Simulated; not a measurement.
# RbRh2Sb2, r2SCAN: a self-consistent calculation at fixed positions

Program: an electronic-structure code (development build), plane waves with its own PAW datasets. The cell is a known structure type with other elements put in, then strained and with its atoms displaced. It was generated, and needn't be a real material.

## Input

Lengths are in Å, energies in eV and positions fractional. Keys for the starting density, mixing and convergence are left out.

```yaml
crystal:
  lattice:
    - [-0.108222, 4.217978, -0.000836]
    - [4.160404, -0.108222, -0.033668]
    - [2.082375, 2.056276, -7.380241]
  atoms:
    - { symbol: Rb, position: [0.030055, 0.996137, 0.997805] }
    - { symbol: Rh, position: [0.803349, 0.263674, 0.473551] }
    - { symbol: Rh, position: [0.21167, 0.76118, 0.501315] }
    - { symbol: Sb, position: [0.36222, 0.307751, 0.279965] }
    - { symbol: Sb, position: [0.674327, 0.638222, 0.719539] }
kpoints:
  mp_grid: { grid: [5, 5, 3], shift: [0.5, 0.0, 0.5] }
magnetization:
  spin_polarized: false
scf:
  occupations: { method: fermi_dirac, width: 0.0186 }
  lower_state_search: "off"
hamiltonian:
  pseudopotentials: { kind: paw }
  xc: r2scan
basis:
  ecutwfc: 500
```

## Result

- Free energy: -29108.3396 eV per cell, -5821.6679 eV per atom (its zero depends on the PAW datasets)
- Energy extrapolated to zero smearing: -29108.3381 eV per cell
- Valence electrons: 73
- k-points at the start of the run: 38
- Spin: not polarised

Electrons near each atom are the smooth valence density's integral over a sphere (radii in Å: Rb 1.40, Rh 1.40, Sb 1.40). The spheres may overlap, only waves up to 11 Å⁻¹ are summed, and the values aren't ionic charges.

| Atom | Electrons |
|---|---|
| Rb 1 | 7.49 |
| Rh 2 | 16.33 |
| Rh 3 | 16.42 |
| Sb 4 | 13.37 |
| Sb 5 | 13.23 |

Long-wave Fourier components of the smooth valence density, as its integral over the cell times exp(-iG·r), in electrons:

| h k l | d, Å | Re | Im |
|---|---|---|---|
| 0 0 1 | 7.362 | -28.6 | -2.37 |
| 1 0 1 | 4.052 | -15.1 | 0.59 |
| 1 0 0 | 4.050 | 0.89 | -0.03 |
| 0 1 1 | 4.016 | -12.6 | -2.56 |
| 0 1 0 | 3.983 | -5.48 | -1.70 |
| 0 0 2 | 3.681 | 10.0 | 3.92 |
| 1 0 2 | 3.199 | 22.2 | -2.14 |
| 0 1 2 | 3.197 | 22.7 | 3.06 |
| 1 0 -1 | 3.196 | 13.1 | -1.82 |
| 0 1 -1 | 3.147 | 23.5 | 2.60 |
| 1 -1 0 | 3.038 | 0.57 | -6.61 |
| 1 1 1 | 2.885 | 0.31 | 1.30 |
| 1 -1 -1 | 2.819 | 20.6 | -1.13 |
| 1 -1 1 | 2.798 | 19.5 | 2.58 |

This state isn't known to be the ground state.
